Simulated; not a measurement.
# CdSnNa2S4, r2SCAN: a self-consistent calculation at fixed positions

Program: an electronic-structure code (development build), plane waves with its own PAW datasets. The cell is strained, with displaced atoms. It was generated, and needn't be a real material.

## Input

Lengths are in Å, energies in eV and positions fractional. Keys for the starting density, mixing and convergence are left out.

```yaml
crystal:
  lattice:
    - [4.559184, 4.606885, 0.093338]
    - [4.536611, -4.584645, -0.100585]
    - [4.558506, -0.08511, -4.548687]
  atoms:
    - { symbol: Cd, position: [0.003241, 0.993526, 0.503558] }
    - { symbol: Sn, position: [0.260025, 0.74126, 0.999377] }
    - { symbol: Na, position: [0.806435, 0.208869, 0.990518] }
    - { symbol: Na, position: [0.535276, 0.459221, 0.499482] }
    - { symbol: S, position: [0.621313, 0.849401, 0.980606] }
    - { symbol: S, position: [0.145332, 0.380292, 0.033169] }
    - { symbol: S, position: [0.334316, 0.078735, 0.567181] }
    - { symbol: S, position: [0.917281, 0.665403, 0.438424] }
kpoints:
  mp_grid: { grid: [4, 4, 4], shift: [0.0, 0.5, 0.5] }
magnetization:
  spin_polarized: false
scf:
  occupations: { method: fermi_dirac }
  lower_state_search: "off"
hamiltonian:
  pseudopotentials: { kind: paw }
  xc: r2scan
basis:
  ecutwfc: 500
```

## Result

- Free energy: -20914.3169 eV per cell, -2614.2896 eV per atom (its zero depends on the PAW datasets)
- Energy extrapolated to zero smearing: -20914.3169 eV per cell
- Valence electrons: 76
- k-points at the start of the run: 32
- Spin: not polarised

Electrons near each atom are the smooth valence density's integral over a sphere (radii in Å: Cd 1.40, Sn 1.40, Na 1.40, S 1.32). The spheres may overlap, only waves up to 11 Å⁻¹ are summed, and the values aren't ionic charges.

| Atom | Electrons |
|---|---|
| Cd 1 | 18.90 |
| Sn 2 | 12.56 |
| Na 3 | 8.26 |
| Na 4 | 8.42 |
| S 5 | 5.45 |
| S 6 | 5.51 |
| S 7 | 5.51 |
| S 8 | 5.44 |

Long-wave Fourier components of the smooth valence density, as the integral over the cell of the density times exp(-iG·r), in electrons:

| h k l | d, Å | Re | Im |
|---|---|---|---|
| 1 0 0 | 5.345 | 12.8 | -4.68 |
| 0 1 1 | 5.339 | -8.68 | 8.07 |
| 1 0 1 | 5.208 | -8.62 | -7.00 |
| 0 1 0 | 5.180 | 12.0 | 4.68 |
| 1 -1 0 | 4.593 | 7.27 | 1.03 |
| 1 1 1 | 4.548 | -5.59 | -0.35 |
| 0 0 1 | 4.542 | -5.43 | 0.61 |
| 1 -1 -1 | 3.300 | -33.9 | 21.0 |
| 2 0 1 | 3.240 | -35.3 | -2.76 |
| 0 2 1 | 3.224 | -34.8 | 2.69 |
| 1 1 2 | 3.219 | 25.2 | 0.65 |
| 1 1 0 | 3.208 | 25.1 | -0.36 |
| 1 -1 1 | 3.163 | -32.9 | 19.8 |
| 2 -1 0 | 2.800 | 3.08 | 5.92 |

This state isn't known to be the ground state.
